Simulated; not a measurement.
# Sr2O6NH3, r2SCAN: a self-consistent calculation at fixed positions

Program: an electronic-structure code (development build), plane waves with its own PAW datasets. The cell is disordered. It was generated, and needn't be a real material.

## Input

Lengths are in Å, energies in eV and positions fractional. Keys for the starting density, mixing and convergence are left out.

```yaml
crystal:
  lattice:
    - [5.782285, 1.202243, 0.632811]
    - [1.143105, 4.981625, 0.159806]
    - [-0.042186, -0.846183, 5.136429]
  atoms:
    - { symbol: Sr, position: [0.821745, 0.793455, 0.850457] }
    - { symbol: Sr, position: [0.399566, 0.633198, 0.453027] }
    - { symbol: O, position: [0.702017, 0.902333, 0.372322] }
    - { symbol: O, position: [0.866977, 0.403469, 0.178622] }
    - { symbol: O, position: [0.368293, 0.196741, 0.114887] }
    - { symbol: "N", position: [0.326865, 0.196417, 0.66052] }
    - { symbol: O, position: [0.13294, 0.099355, 0.968906] }
    - { symbol: O, position: [0.093826, 0.355333, 0.413997] }
    - { symbol: O, position: [0.567364, 0.399898, 0.936028] }
    - { symbol: H, position: [0.733797, 0.16752, 0.53587] }
    - { symbol: H, position: [0.274212, 0.506529, 0.882811] }
    - { symbol: H, position: [0.99187, 0.087294, 0.56893] }
kpoints:
  mp_grid: { grid: [4, 4, 4], shift: [0.5, 0.0, 0.0] }
magnetization:
  spin_polarized: false
scf:
  occupations: { method: fermi_dirac }
  lower_state_search: "off"
hamiltonian:
  pseudopotentials: { kind: paw }
  xc: r2scan
basis:
  ecutwfc: 500
```

## Result

- Free energy: -10933.7743 eV per cell, -911.1479 eV per atom (its zero depends on the PAW datasets)
- Energy extrapolated to zero smearing: -10933.6670 eV per cell
- Valence electrons: 64
- k-points at the start of the run: 32
- Spin: not polarised

Electrons near each atom are the smooth valence density's integral over a sphere (radii in Å: Sr 1.40, O 0.95, N 1.02, H 0.66). The spheres may overlap, only waves up to 11 Å⁻¹ are summed, and the values aren't ionic charges.

| Atom | Electrons |
|---|---|
| Sr 1 | 7.97 |
| Sr 2 | 7.98 |
| O 3 | 5.42 |
| O 4 | 5.31 |
| O 5 | 5.29 |
| N 6 | 4.27 |
| O 7 | 5.28 |
| O 8 | 5.34 |
| O 9 | 5.39 |
| H 10 | 0.48 |
| H 11 | 0.48 |
| H 12 | 0.53 |

Long-wave Fourier components of the smooth valence density, as its integral over the cell times exp(-iG·r), in electrons:

| h k l | d, Å | Re | Im |
|---|---|---|---|
| 1 0 0 | 5.349 | -2.66 | -0.86 |
| 0 0 1 | 5.117 | 2.32 | -3.57 |
| 1 1 0 | 4.588 | -10.0 | -1.05 |
| 0 1 0 | 4.576 | -2.42 | -8.72 |
| 1 0 1 | 3.967 | 2.52 | 2.72 |
| 0 1 -1 | 3.747 | 5.47 | -10.5 |
| 1 1 -1 | 3.523 | 6.47 | -4.86 |
| 1 0 -1 | 3.476 | 0.40 | 3.68 |
| 1 1 1 | 3.319 | -3.38 | 1.28 |
| 0 1 1 | 3.152 | -1.77 | -3.07 |
| 2 1 0 | 2.922 | -11.6 | -7.73 |
| 1 -1 0 | 2.912 | 12.2 | 1.62 |
| 1 -1 1 | 2.755 | 12.2 | -8.79 |
| 2 0 0 | 2.674 | -3.56 | 4.57 |

This state isn't known to be the ground state.
